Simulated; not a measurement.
# Ru2O4F, PBE: a self-consistent calculation at fixed positions

Program: an electronic-structure code (development build), plane waves with its own PAW datasets. The cell is a crystal's, with a point defect. It was generated, and needn't be a real material.

## Input

Lengths are in Å, energies in eV and positions fractional. Keys for the starting density, mixing and convergence are left out.

```yaml
crystal:
  lattice:
    - [4.85232, -0.00248, 0.032605]
    - [-0.00248, 4.870608, 0.084563]
    - [0.022542, 0.058465, 3.259623]
  atoms:
    - { symbol: Ru, position: [0.994108, 0.004326, 0.003312], spin: 2, spin_axis: [0.00691, 0.01793, 0.99982] }
    - { symbol: Ru, position: [0.502009, 0.503117, 0.489062], spin: -2, spin_axis: [0.00691, 0.01793, 0.99982] }
    - { symbol: O, position: [0.306601, 0.300127, 0.01457] }
    - { symbol: O, position: [0.194875, 0.80634, 0.510583] }
    - { symbol: O, position: [0.687763, 0.687479, 0.003034] }
    - { symbol: O, position: [0.807914, 0.193784, 0.498819] }
    - { symbol: F, position: [0.01632, 0.451333, 0.413615] }
kpoints:
  mp_grid: { grid: [4, 4, 6], shift: [0.0, 0.0, 0.0] }
magnetization:
  noncollinear: true
  spin_orbit: false
scf:
  occupations: { method: fermi_dirac, width: 0.1034 }
hamiltonian:
  pseudopotentials: { kind: paw }
  xc: pbe
basis:
  ecutwfc: 420
```

## Result

- Free energy: -14824.9746 eV per cell, -2117.8535 eV per atom (its zero depends on the PAW datasets)
- Energy extrapolated to zero smearing: -14824.8841 eV per cell
- Valence electrons: 63
- k-points at the start of the run: 52
- Spin: spinor wavefunctions
- Total spin moment of the cell: about (0.0, 0.0, -0.3) μB

Electrons near each atom are the smooth valence density's integral over a sphere (radii in Å: Ru 1.40, O 0.95, F 0.96). The spheres may overlap, only waves up to 11 Å⁻¹ are summed, and the values aren't ionic charges. The spin moments are the program's own, under a smooth weight round each atom that overlaps its neighbours', so an atom can show some of a neighbour's spin and they needn't add up to the total.

| Atom | Electrons | Spin moment (x, y, z), μB |
|---|---|---|
| Ru 1 | 15.06 | 0.00, 0.00, 0.10 |
| Ru 2 | 15.08 | 0.00, -0.01, -0.27 |
| O 3 | 5.56 | 0.00, 0.00, -0.03 |
| O 4 | 5.53 | 0.00, 0.00, -0.02 |
| O 5 | 5.57 | 0.00, 0.00, -0.03 |
| O 6 | 5.58 | 0.00, 0.00, 0.00 |
| F 7 | 6.65 | 0.00, 0.00, -0.04 |

Long-wave Fourier components of the smooth valence density, as its integral over the cell times exp(-iG·r), in electrons:

| h k l | d, Å | Re | Im |
|---|---|---|---|
| 0 1 0 | 4.868 | -6.01 | -2.07 |
| 1 0 0 | 4.852 | 6.04 | -0.19 |
| 1 -1 0 | 3.439 | 18.2 | 2.78 |
| 1 1 0 | 3.434 | 17.8 | -1.83 |
| 0 0 1 | 3.258 | -4.54 | -3.97 |
| 0 1 1 | 2.753 | 14.6 | 3.87 |
| 1 0 1 | 2.722 | 6.95 | -1.21 |
| 1 0 -1 | 2.688 | 7.30 | 2.58 |
| 0 1 -1 | 2.664 | 16.7 | -2.32 |
| 0 2 0 | 2.434 | 8.00 | 1.54 |
| 2 0 0 | 2.426 | 8.89 | -0.69 |
| 1 1 1 | 2.405 | -9.08 | 3.04 |
| 1 -1 -1 | 2.383 | 15.2 | -2.20 |
| 1 -1 1 | 2.347 | 17.1 | -0.35 |

This state isn't known to be the ground state.
